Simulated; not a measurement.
# Co2TaGa, a composed functional +U: a self-consistent calculation at fixed positions

Program: an electronic-structure code (development build), plane waves with its own PAW datasets. The cell is a known structure type with other elements put in, at an estimated volume. It was generated, and needn't be a real material.

## Input

Lengths are in Å, energies in eV and positions fractional. Keys for the starting density, mixing and convergence are left out.

```yaml
crystal:
  lattice:
    - [0.0, 2.946921, 2.946921]
    - [2.946921, 0.0, 2.946921]
    - [2.946921, 2.946921, 0.0]
  atoms:
    - { symbol: Co, position: [0.25, 0.25, 0.25] }
    - { symbol: Co, position: [0.75, 0.75, 0.75] }
    - { symbol: Ta, position: [0.5, 0.5, 0.5] }
    - { symbol: Ga, position: [0.0, 0.0, 0.0] }
kpoints:
  mp_grid: { grid: [5, 5, 5], shift: [0.0, 0.0, 0.0] }
magnetization:
  spin_polarized: false
scf:
  occupations: { method: cold, width: 0.0809 }
  lower_state_search: "off"
hamiltonian:
  pseudopotentials: { kind: paw }
  xc: { exchange: rpw86, correlation: pbe }
  hubbard:
    projectors: all-electron-ortho-atomic
    sites: [{ species: Co, l: d, u_eff: 4.67 }]
basis:
  ecutwfc: 420
```

## Result

- Free energy: -24116.4824 eV per cell, -6029.1206 eV per atom (its zero depends on the PAW datasets)
- Energy extrapolated to zero smearing: -24116.4818 eV per cell
- Valence electrons: 60
- k-points at the start of the run: 10
- Spin: not polarised

Electrons near each atom are the smooth valence density's integral over a sphere (radii in Å: Co 1.39, Ta 1.40, Ga 1.40). The spheres may overlap, only waves up to 11 Å⁻¹ are summed, and the values aren't ionic charges.

| Atom | Electrons |
|---|---|
| Co 1 | 17.30 |
| Co 2 | 17.30 |
| Ta 3 | 11.52 |
| Ga 4 | 12.60 |

Eigenvalues of the Hubbard occupation matrices (for one spin):

- Co 1 3d: 0.76 0.76 0.85 0.85 0.85
- Co 2 3d: 0.76 0.76 0.85 0.85 0.85

Long-wave Fourier components of the smooth valence density, as the integral over the cell of the density times exp(-iG·r), in electrons:

| h k l | d, Å | Re | Im |
|---|---|---|---|
| 0 0 1 | 3.403 | 2.24 | 0.00 |
| 0 1 0 | 3.403 | 2.24 | 0.00 |
| 1 0 0 | 3.403 | 2.24 | 0.00 |
| 1 1 1 | 3.403 | 2.24 | 0.00 |
| 0 1 1 | 2.947 | -9.84 | 0.00 |
| 1 0 1 | 2.947 | -9.84 | 0.00 |
| 1 1 0 | 2.947 | -9.84 | 0.00 |
| 0 1 -1 | 2.084 | 30.7 | 0.00 |
| 1 0 -1 | 2.084 | 30.7 | 0.00 |
| 1 1 2 | 2.084 | 30.7 | 0.00 |
| 1 -1 0 | 2.084 | 30.7 | 0.00 |
| 1 2 1 | 2.084 | 30.7 | 0.00 |
| 2 1 1 | 2.084 | 30.7 | 0.00 |
| 1 1 -1 | 1.777 | 3.67 | 0.00 |

This state isn't known to be the ground state. Spin polarisation was switched off, and a magnetic state may lie much lower.
